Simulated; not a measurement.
# B4As4Si, r2SCAN: a self-consistent calculation at fixed positions

Program: an electronic-structure code (development build), plane waves with its own PAW datasets. The cell is a crystal's, with a point defect. It was generated, and needn't be a real material.

## Input

Lengths are in Å, energies in eV and positions fractional. Keys for the starting density, mixing and convergence are left out.

```yaml
crystal:
  lattice:
    - [-2.510482, 4.936254, 2.471062]
    - [2.48033, -2.486141, 4.947998]
    - [2.469907, 2.453415, -0.011151]
  atoms:
    - { symbol: B, position: [0.003818, 0.995521, 0.999628] }
    - { symbol: B, position: [0.009032, 0.492751, 0.486594] }
    - { symbol: B, position: [0.478072, 0.747612, 0.755712] }
    - { symbol: B, position: [0.494704, 0.241154, 0.243616] }
    - { symbol: As, position: [0.122024, 0.180994, 0.458265] }
    - { symbol: As, position: [0.1311, 0.702464, 0.925711] }
    - { symbol: As, position: [0.625554, 0.933767, 0.198992] }
    - { symbol: As, position: [0.621304, 0.435697, 0.670844] }
    - { symbol: Si, position: [0.94426, 0.318722, 0.011954] }
kpoints:
  mp_grid: { grid: [3, 3, 5], shift: [0.5, 0.5, 0.0] }
magnetization:
  spin_polarized: false
scf:
  occupations: { method: fermi_dirac, width: 0.0276 }
  lower_state_search: "off"
hamiltonian:
  pseudopotentials: { kind: paw }
  xc: r2scan
basis:
  ecutwfc: 500
```

## Result

- Free energy: -20716.2856 eV per cell, -2301.8095 eV per atom (its zero depends on the PAW datasets)
- Energy extrapolated to zero smearing: -20716.2826 eV per cell
- Valence electrons: 76
- k-points at the start of the run: 23
- Spin: not polarised

Electrons near each atom are the smooth valence density's integral over a sphere (radii in Å: B 1.15, As 1.40, Si 1.40). The spheres may overlap, only waves up to 11 Å⁻¹ are summed, and the values aren't ionic charges.

| Atom | Electrons |
|---|---|
| B 1 | 3.09 |
| B 2 | 3.12 |
| B 3 | 2.86 |
| B 4 | 2.82 |
| As 5 | 14.84 |
| As 6 | 14.62 |
| As 7 | 14.39 |
| As 8 | 14.37 |
| Si 9 | 4.50 |

Long-wave Fourier components of the smooth valence density, as its integral over the cell times exp(-iG·r), in electrons:

| h k l | d, Å | Re | Im |
|---|---|---|---|
| 0 1 0 | 5.972 | 0.50 | -1.85 |
| 1 0 0 | 5.732 | 2.31 | -0.02 |
| 1 -1 0 | 4.558 | -1.09 | 1.05 |
| 1 1 0 | 3.812 | 2.02 | -2.55 |
| 0 0 1 | 3.340 | -0.93 | 1.06 |
| 1 0 1 | 3.323 | 4.12 | 0.96 |
| 0 2 0 | 2.986 | -1.81 | 2.30 |
| 0 1 1 | 2.977 | 0.75 | 0.41 |
| 1 -1 1 | 2.973 | -0.90 | 0.98 |
| 2 0 0 | 2.866 | 5.96 | -38.1 |
| 1 -2 0 | 2.864 | 4.42 | 37.6 |
| 0 1 -1 | 2.856 | 4.74 | 37.6 |
| 1 1 1 | 2.839 | 5.34 | 38.0 |
| 2 -1 0 | 2.783 | -1.12 | 0.58 |

This state isn't known to be the ground state.
